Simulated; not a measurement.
# Au2InH, PBE: a self-consistent calculation at fixed positions

Program: an electronic-structure code (development build), plane waves with its own PAW datasets. The cell is disordered. It was generated, and needn't be a real material.

## Input

Lengths are in Å, energies in eV and positions fractional. Keys for the starting density, mixing and convergence are left out.

```yaml
crystal:
  lattice:
    - [3.940558, 0.432056, 0.276838]
    - [0.317974, 4.233834, -0.155633]
    - [-0.319888, -0.207911, 4.222211]
  atoms:
    - { symbol: Au, position: [0.197268, 0.401079, 0.140856] }
    - { symbol: Au, position: [0.133638, 0.886929, 0.686871] }
    - { symbol: In, position: [0.695124, 0.432681, 0.629385] }
    - { symbol: H, position: [0.185593, 0.906521, 0.186353] }
kpoints:
  mp_grid: { grid: [5, 4, 4], shift: [0.5, 0.0, 0.5] }
magnetization:
  spin_polarized: false
scf:
  occupations: { method: fermi_dirac }
  lower_state_search: "off"
hamiltonian:
  pseudopotentials: { kind: paw }
  xc: pbe
basis:
  ecutwfc: 420
```

## Result

- Free energy: -31911.6632 eV per cell, -7977.9158 eV per atom (its zero depends on the PAW datasets)
- Energy extrapolated to zero smearing: -31911.6417 eV per cell
- Valence electrons: 52
- k-points at the start of the run: 40
- Spin: not polarised

Electrons near each atom are the smooth valence density's integral over a sphere (radii in Å: Au 1.40, In 1.40, H 0.66). The spheres may overlap, only waves up to 11 Å⁻¹ are summed, and the values aren't ionic charges.

| Atom | Electrons |
|---|---|
| Au 1 | 17.84 |
| Au 2 | 17.91 |
| In 3 | 11.54 |
| H 4 | 0.53 |

Long-wave Fourier components of the smooth valence density, as its integral over the cell times exp(-iG·r), in electrons:

| h k l | d, Å | Re | Im |
|---|---|---|---|
| 0 0 1 | 4.222 | -2.63 | 8.40 |
| 0 1 0 | 4.162 | -8.78 | -2.45 |
| 1 0 0 | 3.909 | 11.2 | -15.9 |
| 1 1 0 | 3.145 | 8.08 | -0.46 |
| 0 1 -1 | 3.108 | 5.39 | -15.6 |
| 1 0 1 | 2.876 | -4.77 | -6.25 |
| 1 0 -1 | 2.860 | 7.09 | -10.4 |
| 0 1 1 | 2.838 | -13.5 | 4.80 |
| 1 -1 0 | 2.624 | 2.53 | -7.45 |
| 1 1 -1 | 2.603 | -21.0 | -11.2 |
| 1 1 1 | 2.449 | -2.95 | 24.2 |
| 1 -1 1 | 2.292 | 19.9 | 10.3 |
| 1 -1 -1 | 2.170 | -15.2 | 13.3 |
| 0 0 2 | 2.111 | -7.49 | -18.5 |

This state isn't known to be the ground state.
